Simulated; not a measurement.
# MgSnNi2, a composed functional: a self-consistent calculation at fixed positions

Program: an electronic-structure code (development build), plane waves with its own PAW datasets. The cell matches entry 1522736 of the Crystallography Open Database, at 1.033 times its volume per atom.

## Input

Lengths are in Å, energies in eV and positions fractional. Keys for the starting density, mixing and convergence are left out.

```yaml
crystal:
  lattice:
    - [0.0, 3.081924, 3.081924]
    - [3.081924, 0.0, 3.081924]
    - [3.081924, 3.081924, 0.0]
  atoms:
    - { symbol: Mg, position: [0.5, 0.5, 0.5] }
    - { symbol: Sn, position: [0.0, 0.0, 0.0] }
    - { symbol: Ni, position: [0.25, 0.25, 0.25] }
    - { symbol: Ni, position: [0.75, 0.75, 0.75] }
kpoints:
  mp_grid: { grid: [5, 5, 5], shift: [0.0, 0.0, 0.0] }
magnetization:
  spin_polarized: false
scf:
  occupations: { method: fermi_dirac }
  lower_state_search: "off"
hamiltonian:
  pseudopotentials: { kind: paw }
  xc:
    exchange: { pbe: { weight: 1.0, kappa: 0.817, mu: 0.2498 } }
    correlation: pbe
basis:
  ecutwfc: 420
```

## Result

- Free energy: -19682.2228 eV per cell, -4920.5557 eV per atom (its zero depends on the PAW datasets)
- Energy extrapolated to zero smearing: -19682.1857 eV per cell
- Valence electrons: 60
- k-points at the start of the run: 10
- Spin: not polarised

Electrons near each atom are the smooth valence density's integral over a sphere (radii in Å: Mg 1.40, Sn 1.40, Ni 1.38). The spheres may overlap, only waves up to 11 Å⁻¹ are summed, and the values aren't ionic charges.

| Atom | Electrons |
|---|---|
| Mg 1 | 9.17 |
| Sn 2 | 12.39 |
| Ni 3 | 17.73 |
| Ni 4 | 17.73 |

Long-wave Fourier components of the smooth valence density, as its integral over the cell times exp(-iG·r), in electrons:

| h k l | d, Å | Re | Im |
|---|---|---|---|
| 0 1 0 | 3.559 | 1.66 | 0.00 |
| 1 0 0 | 3.559 | 1.66 | 0.00 |
| 1 1 1 | 3.559 | 1.66 | 0.00 |
| 0 0 1 | 3.559 | 1.66 | 0.00 |
| 0 1 1 | 3.082 | -12.1 | 0.00 |
| 1 0 1 | 3.082 | -12.1 | 0.00 |
| 1 1 0 | 3.082 | -12.1 | 0.00 |
| 1 1 2 | 2.179 | 34.3 | 0.00 |
| 1 2 1 | 2.179 | 34.3 | 0.00 |
| 1 -1 0 | 2.179 | 34.3 | 0.00 |
| 2 1 1 | 2.179 | 34.3 | 0.00 |
| 0 1 -1 | 2.179 | 34.3 | 0.00 |
| 1 0 -1 | 2.179 | 34.3 | 0.00 |
| 0 1 2 | 1.859 | -0.78 | 0.00 |

This state isn't known to be the ground state.
